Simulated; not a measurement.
# CdGeNa2S4, a composed functional: a self-consistent calculation at fixed positions

Program: an electronic-structure code (development build), plane waves with its own PAW datasets. The cell is a known structure type with other elements put in, then strained and with its atoms displaced. It was generated, and needn't be a real material.

## Input

Lengths are in Å, energies in eV and positions fractional. Keys for the starting density, mixing and convergence are left out.

```yaml
crystal:
  lattice:
    - [4.593064, 4.652519, 0.042071]
    - [4.620022, -4.67908, 0.006216]
    - [4.589266, -0.031096, -4.610527]
  atoms:
    - { symbol: Cd, position: [0.093735, 0.070612, 0.428345] }
    - { symbol: Ge, position: [0.255159, 0.771416, 0.951745] }
    - { symbol: Na, position: [0.755342, 0.170565, 0.024628] }
    - { symbol: Na, position: [0.573361, 0.491901, 0.425007] }
    - { symbol: S, position: [0.601873, 0.855717, 0.988278] }
    - { symbol: S, position: [0.124207, 0.36177, 0.03888] }
    - { symbol: S, position: [0.320785, 0.074119, 0.573287] }
    - { symbol: S, position: [0.904772, 0.686431, 0.425364] }
kpoints:
  mp_grid: { grid: [4, 4, 4], shift: [0.0, 0.5, 0.5] }
magnetization:
  spin_polarized: false
scf:
  occupations: { method: fermi_dirac }
  lower_state_search: "off"
hamiltonian:
  pseudopotentials: { kind: paw }
  xc: { exchange: r2scan, correlation: pbe }
basis:
  ecutwfc: 500
```

## Result

- Free energy: -19175.5303 eV per cell, -2396.9413 eV per atom (its zero depends on the PAW datasets)
- Energy extrapolated to zero smearing: -19175.5303 eV per cell
- Valence electrons: 76
- k-points at the start of the run: 32
- Spin: not polarised

Electrons near each atom are the smooth valence density's integral over a sphere (radii in Å: Cd 1.40, Ge 1.40, Na 1.40, S 1.32). The spheres may overlap, only waves up to 11 Å⁻¹ are summed, and the values aren't ionic charges.

| Atom | Electrons |
|---|---|
| Cd 1 | 19.12 |
| Ge 2 | 12.94 |
| Na 3 | 8.29 |
| Na 4 | 8.40 |
| S 5 | 5.30 |
| S 6 | 5.45 |
| S 7 | 5.81 |
| S 8 | 5.23 |

Long-wave Fourier components of the smooth valence density, as its integral over the cell times exp(-iG·r), in electrons:

| h k l | d, Å | Re | Im |
|---|---|---|---|
| 1 0 0 | 5.372 | 8.61 | -12.2 |
| 0 1 0 | 5.365 | 15.3 | -0.37 |
| 0 1 1 | 5.360 | -10.0 | 10.1 |
| 1 0 1 | 5.313 | -4.69 | -4.11 |
| 1 -1 0 | 4.666 | 6.19 | -3.29 |
| 0 0 1 | 4.634 | -2.45 | -9.23 |
| 1 1 1 | 4.606 | -2.74 | 12.1 |
| 1 -1 -1 | 3.301 | -32.8 | 30.1 |
| 0 2 1 | 3.288 | -33.6 | 8.80 |
| 1 1 0 | 3.282 | 18.5 | -14.8 |
| 1 -1 1 | 3.275 | -34.6 | 7.61 |
| 2 0 1 | 3.268 | -31.8 | -0.28 |
| 1 1 2 | 3.252 | 24.3 | 6.54 |
| 1 -2 -1 | 2.817 | -13.5 | 0.80 |

This state isn't known to be the ground state.
